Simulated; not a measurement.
# CoBa2PdO6, PBE: a self-consistent calculation at fixed positions

Program: an electronic-structure code (development build), plane waves with its own PAW datasets. The cell is a known structure type with other elements put in, at an estimated volume. It was generated, and needn't be a real material.

## Input

Lengths are in Å, energies in eV and positions fractional. Keys for the starting density, mixing and convergence are left out.

```yaml
crystal:
  lattice:
    - [2.74713856, 1.58605814, 4.48458495]
    - [-2.74713856, 1.58605814, 4.48458495]
    - [0.0, -3.17212616, 4.48458495]
  atoms:
    - { symbol: Co, position: [0.0, 0.0, 0.0], spin: 3.0 }
    - { symbol: Ba, position: [0.25004, 0.25004, 0.25004] }
    - { symbol: Ba, position: [0.74996, 0.74996, 0.74996] }
    - { symbol: Pd, position: [0.5, 0.5, 0.5], spin: -1.0 }
    - { symbol: O, position: [0.7347, 0.7347, 0.2654] }
    - { symbol: O, position: [0.2654, 0.7347, 0.7347] }
    - { symbol: O, position: [0.7347, 0.2654, 0.7347] }
    - { symbol: O, position: [0.7346, 0.2653, 0.2653] }
    - { symbol: O, position: [0.2653, 0.2653, 0.7346] }
    - { symbol: O, position: [0.2653, 0.7346, 0.2653] }
  symmetry: { detect: false, time_reversal: true }
kpoints:
  mp_grid: { grid: [4, 4, 4], shift: [0.0, 0.0, 0.0] }
magnetization:
  spin_polarized: true
scf:
  occupations: { method: cold, width: 0.1096 }
  lower_state_search: "off"
hamiltonian:
  pseudopotentials: { kind: paw }
  xc: pbe
basis:
  ecutwfc: 420
```

## Result

- Free energy: -27399.6571 eV per cell, -2739.9657 eV per atom (its zero depends on the PAW datasets)
- Energy extrapolated to zero smearing: -27399.6551 eV per cell
- Valence electrons: 91
- k-points at the start of the run: 36
- Spin: collinear
- Total spin moment of the cell: about 5.0 μB

Electrons near each atom are the smooth valence density's integral over a sphere (radii in Å: Co 1.39, Ba 1.40, Pd 1.40, O 0.95). The spheres may overlap, only waves up to 11 Å⁻¹ are summed, and the values aren't ionic charges. The spin moments are the program's own, from other spheres that don't overlap.

| Atom | Electrons | Spin moment, μB |
|---|---|---|
| Co 1 | 16.60 | 2.71 |
| Ba 2 | 7.50 | 0.02 |
| Ba 3 | 7.50 | 0.02 |
| Pd 4 | 19.58 | 0.42 |
| O 5 | 5.76 | 0.23 |
| O 6 | 5.76 | 0.23 |
| O 7 | 5.76 | 0.23 |
| O 8 | 5.76 | 0.23 |
| O 9 | 5.76 | 0.23 |
| O 10 | 5.76 | 0.23 |

Long-wave Fourier components of the smooth valence density, as its integral over the cell times exp(-iG·r), in electrons:

| h k l | d, Å | Re | Im |
|---|---|---|---|
| 0 0 1 | 4.486 | -2.94 | 0.00 |
| 0 1 0 | 4.486 | -2.94 | 0.00 |
| 1 0 0 | 4.486 | -2.94 | 0.00 |
| 1 1 1 | 4.485 | -2.90 | 0.00 |
| 1 0 1 | 3.885 | 27.2 | 0.00 |
| 0 1 1 | 3.885 | 27.2 | 0.00 |
| 1 1 0 | 3.885 | 27.2 | 0.00 |
| 0 1 -1 | 2.747 | 19.9 | 0.00 |
| 1 0 -1 | 2.747 | 19.9 | 0.00 |
| 1 -1 0 | 2.747 | 19.9 | 0.00 |
| 1 1 2 | 2.747 | 19.9 | 0.00 |
| 1 2 1 | 2.747 | 19.9 | 0.00 |
| 2 1 1 | 2.747 | 19.9 | 0.00 |
| 1 -1 1 | 2.343 | 2.39 | 0.00 |

This state isn't known to be the ground state.
